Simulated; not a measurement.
# Y2O4Cu2, a composed functional +U: a self-consistent calculation at fixed positions

Program: an electronic-structure code (development build), plane waves with its own PAW datasets. The cell is strained, with displaced atoms. It was generated, and needn't be a real material.

## Input

Lengths are in Å, energies in eV and positions fractional. Keys for the starting density, mixing and convergence are left out.

```yaml
crystal:
  lattice:
    - [1.826813, 3.151256, 0.004224]
    - [-1.822627, 3.14884, 6.9e-05]
    - [0.013387, 0.007987, 11.717313]
  atoms:
    - { symbol: "Y", position: [0.002786, 0.987689, 0.003621] }
    - { symbol: "Y", position: [0.003663, 0.983596, 0.500994] }
    - { symbol: O, position: [0.322493, 0.342381, 0.092959] }
    - { symbol: O, position: [0.645184, 0.675697, 0.589716] }
    - { symbol: O, position: [0.329604, 0.339373, 0.415097] }
    - { symbol: O, position: [0.666068, 0.665513, 0.912808] }
    - { symbol: Cu, position: [0.319784, 0.330479, 0.247676] }
    - { symbol: Cu, position: [0.66409, 0.671728, 0.752648] }
kpoints:
  mp_grid: { grid: [6, 6, 2], shift: [0.0, 0.5, 0.5] }
magnetization:
  spin_polarized: false
scf:
  occupations: { method: cold, width: 0.1876 }
  lower_state_search: "off"
hamiltonian:
  pseudopotentials: { kind: paw }
  xc:
    exchange: { pbe: { weight: 1.0, kappa: 1.126, mu: 0.1295 } }
    correlation: { pbe: { weight: 1.0, beta: 0.0887 } }
  hubbard:
    projectors: all-electron-ortho-atomic
    sites: [{ species: Cu, l: d, u_eff: 1.26 }]
basis:
  ecutwfc: 420
```

## Result

- Free energy: -22985.9395 eV per cell, -2873.2424 eV per atom (its zero depends on the PAW datasets)
- Energy extrapolated to zero smearing: -22985.9395 eV per cell
- Valence electrons: 84
- k-points at the start of the run: 36
- Spin: not polarised

Electrons near each atom are the smooth valence density's integral over a sphere (radii in Å: Y 1.40, O 0.95, Cu 1.40). The spheres may overlap, only waves up to 11 Å⁻¹ are summed, and the values aren't ionic charges.

| Atom | Electrons |
|---|---|
| Y 1 | 8.85 |
| Y 2 | 8.89 |
| O 3 | 5.68 |
| O 4 | 5.65 |
| O 5 | 5.65 |
| O 6 | 5.66 |
| Cu 7 | 18.76 |
| Cu 8 | 18.69 |

Eigenvalues of the Hubbard occupation matrices (for one spin):

- Cu 7 3d: 0.86 0.99 1.00 1.00 1.00
- Cu 8 3d: 0.86 1.00 1.00 1.00 1.00

Long-wave Fourier components of the smooth valence density, as the integral over the cell of the density times exp(-iG·r), in electrons:

| h k l | d, Å | Re | Im |
|---|---|---|---|
| 0 0 1 | 11.717 | 0.45 | -0.19 |
| 0 0 2 | 5.859 | -7.85 | -0.75 |
| 0 0 3 | 3.906 | -2.06 | -0.29 |
| 1 0 0 | 3.160 | -12.4 | -1.50 |
| 0 1 0 | 3.156 | -12.7 | 1.44 |
| 1 1 0 | 3.150 | -14.3 | -0.13 |
| 1 0 1 | 3.053 | -33.7 | -1.48 |
| 1 0 -1 | 3.049 | 34.4 | 2.26 |
| 0 1 -1 | 3.048 | 33.5 | -0.47 |
| 0 1 1 | 3.046 | -34.4 | 0.36 |
| 1 1 1 | 3.043 | 32.3 | 0.96 |
| 1 1 -1 | 3.041 | -33.3 | -1.38 |
| 0 0 4 | 2.929 | 28.4 | 0.01 |
| 1 0 2 | 2.784 | 17.7 | 0.34 |

This state isn't known to be the ground state.
